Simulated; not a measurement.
# TiS2Li, PBE: a self-consistent calculation at fixed positions

Program: an electronic-structure code (development build), plane waves with its own PAW datasets. The cell matches entry 1508368 of the Crystallography Open Database, at 1.014 times its volume per atom.

## Input

Lengths are in Å, energies in eV and positions fractional. Keys for the starting density, mixing and convergence are left out.

```yaml
crystal:
  lattice:
    - [3.42371, 0.0, 0.0]
    - [-1.711855, 2.965022, 0.0]
    - [0.0, 0.0, 5.725339]
  atoms:
    - { symbol: Ti, position: [0.0, 0.0, 0.0] }
    - { symbol: S, position: [0.3333, 0.6667, 0.25] }
    - { symbol: S, position: [0.6667, 0.3333, 0.75] }
    - { symbol: Li, position: [0.0, 0.0, 0.5] }
kpoints:
  mp_grid: { grid: [6, 6, 3], shift: [0.0, 0.0, 0.5] }
magnetization:
  spin_polarized: false
scf:
  occupations: { method: cold, width: 0.1428 }
  lower_state_search: "off"
hamiltonian:
  pseudopotentials: { kind: paw }
  xc: pbe
basis:
  ecutwfc: 420
```

## Result

- Free energy: -4514.0781 eV per cell, -1128.5195 eV per atom (its zero depends on the PAW datasets)
- Energy extrapolated to zero smearing: -4514.0739 eV per cell
- Valence electrons: 27
- k-points at the start of the run: 34
- Spin: not polarised

Electrons near each atom are the smooth valence density's integral over a sphere (radii in Å: Ti 1.40, S 1.32, Li 1.40). The spheres may overlap, only waves up to 11 Å⁻¹ are summed, and the values aren't ionic charges.

| Atom | Electrons |
|---|---|
| Ti 1 | 11.14 |
| S 2 | 5.53 |
| S 3 | 5.53 |
| Li 4 | 3.20 |

Long-wave Fourier components of the smooth valence density, as its integral over the cell times exp(-iG·r), in electrons:

| h k l | d, Å | Re | Im |
|---|---|---|---|
| 0 0 1 | 5.725 | 7.66 | 0.00 |
| 1 0 0 | 2.965 | 6.47 | 0.00 |
| 0 1 0 | 2.965 | 6.47 | 0.00 |
| 1 -1 0 | 2.965 | 6.47 | 0.00 |
| 0 0 2 | 2.863 | 3.85 | 0.00 |
| 1 0 1 | 2.633 | 1.20 | 0.00 |
| 1 0 -1 | 2.633 | 8.30 | 0.00 |
| 0 1 1 | 2.633 | 8.30 | 0.00 |
| 0 1 -1 | 2.633 | 1.20 | 0.00 |
| 1 -1 1 | 2.633 | 8.30 | 0.00 |
| 1 -1 -1 | 2.633 | 1.20 | 0.00 |
| 0 1 2 | 2.059 | 7.43 | 0.00 |
| 0 1 -2 | 2.059 | 7.36 | 0.00 |
| 1 0 2 | 2.059 | 7.36 | 0.00 |

This state isn't known to be the ground state.
